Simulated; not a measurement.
# Sc3SnBCsP3Zn4, r2SCAN: a self-consistent calculation at fixed positions

Program: an electronic-structure code (development build), plane waves with its own PAW datasets. The cell is a stack of two films. It was generated, and needn't be a real material.

## Input

Lengths are in Å, energies in eV and positions fractional. Keys for the starting density, mixing and convergence are left out.

```yaml
crystal:
  lattice:
    - [4.410438, 0.072952, 0.067288]
    - [-0.072952, -4.245217, 0.135661]
    - [0.23686, -0.477541, 15.114528]
  atoms:
    - { symbol: Sc, position: [0.03215, 0.840474, 0.084842] }
    - { symbol: Sc, position: [0.528092, 0.835414, 0.249699] }
    - { symbol: Sc, position: [0.536324, 0.327018, 0.079806] }
    - { symbol: Sn, position: [0.023299, 0.328929, 0.25192] }
    - { symbol: B, position: [0.531583, 0.830494, 0.082488] }
    - { symbol: Cs, position: [0.748774, 0.097324, 0.797095] }
    - { symbol: P, position: [0.24682, 0.581445, 0.66149] }
    - { symbol: P, position: [0.248562, 0.600318, 0.925633] }
    - { symbol: P, position: [0.748021, 0.098975, 0.493073] }
    - { symbol: Zn, position: [0.255637, 0.090422, 0.584021] }
    - { symbol: Zn, position: [0.744605, 0.583722, 0.586593] }
    - { symbol: Zn, position: [0.246502, 0.086019, 0.399046] }
    - { symbol: Zn, position: [0.740872, 0.591452, 0.401755] }
kpoints:
  mp_grid: { grid: [4, 4, 2], shift: [0.0, 0.5, 0.5] }
magnetization:
  spin_polarized: false
scf:
  occupations: { method: fermi_dirac, width: 0.0347 }
  lower_state_search: "off"
hamiltonian:
  pseudopotentials: { kind: paw }
  xc: r2scan
basis:
  ecutwfc: 500
```

## Result

- Free energy: -33884.0095 eV per cell, -2606.4623 eV per atom (its zero depends on the PAW datasets)
- Energy extrapolated to zero smearing: -33883.9954 eV per cell
- Valence electrons: 122
- k-points at the start of the run: 16
- Spin: not polarised

Electrons near each atom are the smooth valence density's integral over a sphere (radii in Å: Sc 1.40, Sn 1.40, B 1.15, Cs 1.40, P 1.39, Zn 1.40). The spheres may overlap, only waves up to 11 Å⁻¹ are summed, and the values aren't ionic charges.

| Atom | Electrons |
|---|---|
| Sc 1 | 9.73 |
| Sc 2 | 9.50 |
| Sc 3 | 9.82 |
| Sn 4 | 12.40 |
| B 5 | 3.02 |
| Cs 6 | 6.70 |
| P 7 | 4.54 |
| P 8 | 4.11 |
| P 9 | 4.64 |
| Zn 10 | 11.32 |
| Zn 11 | 11.29 |
| Zn 12 | 11.22 |
| Zn 13 | 11.27 |

Long-wave Fourier components of the smooth valence density, as its integral over the cell times exp(-iG·r), in electrons:

| h k l | d, Å | Re | Im |
|---|---|---|---|
| 0 0 1 | 15.086 | -18.9 | -23.9 |
| 0 0 2 | 7.543 | 5.44 | -13.3 |
| 0 0 3 | 5.029 | 3.89 | 0.88 |
| 1 0 0 | 4.407 | -0.82 | 2.35 |
| 1 0 1 | 4.268 | -1.97 | -3.80 |
| 0 1 0 | 4.237 | 2.09 | -1.92 |
| 1 0 -1 | 4.193 | -0.53 | -0.38 |
| 0 1 1 | 4.149 | -1.03 | 3.06 |
| 0 1 -1 | 4.013 | 0.03 | 3.25 |
| 1 0 2 | 3.860 | -6.49 | 1.07 |
| 0 1 2 | 3.800 | 3.04 | 4.98 |
| 0 0 4 | 3.771 | -14.5 | -18.6 |
| 1 0 -2 | 3.752 | -1.96 | -2.72 |
| 0 1 -2 | 3.597 | -2.26 | 1.82 |

This state isn't known to be the ground state.
